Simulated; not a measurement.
# Cr4O6, HSE06: a self-consistent calculation at fixed positions

Program: an electronic-structure code (development build), plane waves with its own PAW datasets. The cell matches entry 1011067 of the Crystallography Open Database, at 1.000 times its volume per atom.

## Input

Lengths are in Å, energies in eV and positions fractional. Keys for the starting density, mixing and convergence are left out.

```yaml
crystal:
  lattice:
    - [5.35, 0.0, 0.0]
    - [3.06863, 4.38246, 0.0]
    - [3.06863, 1.59743, 4.08096]
  atoms:
    - { symbol: Cr, position: [0.1, 0.1, 0.1] }
    - { symbol: Cr, position: [0.4, 0.4, 0.4] }
    - { symbol: Cr, position: [0.9, 0.9, 0.9] }
    - { symbol: Cr, position: [0.6, 0.6, 0.6] }
    - { symbol: O, position: [0.7, 0.8, 0.25] }
    - { symbol: O, position: [0.25, 0.7, 0.8] }
    - { symbol: O, position: [0.8, 0.25, 0.7] }
    - { symbol: O, position: [0.3, 0.2, 0.75] }
    - { symbol: O, position: [0.75, 0.3, 0.2] }
    - { symbol: O, position: [0.2, 0.75, 0.3] }
kpoints:
  mp_grid: { grid: [3, 3, 3], shift: [0, 0, 0] }
magnetization:
  spin_polarized: false
scf:
  occupations: { method: fermi_dirac }
hamiltonian:
  pseudopotentials: { kind: paw }
  xc: hse06
basis:
  ecutwfc: 420
```

## Result

The hybrid ran on the mesh above. Its free energy and density were then corrected to a 5×5×5 mesh, by adding the change that a PBE run showed between the two meshes.

- Free energy: -16880.0979 eV per cell, -1688.0098 eV per atom (its zero depends on the PAW datasets)
- Valence electrons: 92
- k-points at the start of the run: 6
- Spin: not polarised

Electrons near each atom are the smooth valence density's integral over a sphere (radii in Å: Cr 1.40, O 0.95). The spheres may overlap, only waves up to 11 Å⁻¹ are summed, and the values aren't ionic charges.

| Atom | Electrons |
|---|---|
| Cr 1 | 18.85 |
| Cr 2 | 18.85 |
| Cr 3 | 18.85 |
| Cr 4 | 18.85 |
| O 5 | 6.57 |
| O 6 | 6.57 |
| O 7 | 6.57 |
| O 8 | 6.57 |
| O 9 | 6.57 |
| O 10 | 6.57 |

Long-wave Fourier components of the smooth valence density, as its integral over the cell times exp(-iG·r), in electrons:

| h k l | d, Å | Re | Im |
|---|---|---|---|
| 0 1 1 | 3.620 | 21.9 | 0.00 |
| 1 0 1 | 3.620 | 21.9 | 0.00 |
| 1 1 0 | 3.620 | 21.9 | 0.00 |
| 1 2 1 | 2.659 | -35.1 | 0.00 |
| 1 1 2 | 2.659 | -35.1 | 0.00 |
| 2 1 1 | 2.659 | -35.1 | 0.00 |
| 1 0 -1 | 2.470 | 24.5 | 0.00 |
| 1 -1 0 | 2.470 | 24.5 | 0.00 |
| 0 1 -1 | 2.470 | 24.5 | 0.00 |
| 2 2 2 | 2.263 | -45.4 | 0.00 |
| 0 1 2 | 2.168 | -8.27 | 0.00 |
| 0 2 1 | 2.168 | 8.27 | 0.00 |
| 1 0 2 | 2.168 | 8.27 | 0.00 |
| 1 2 0 | 2.168 | -8.27 | 0.00 |

This state isn't known to be the ground state.
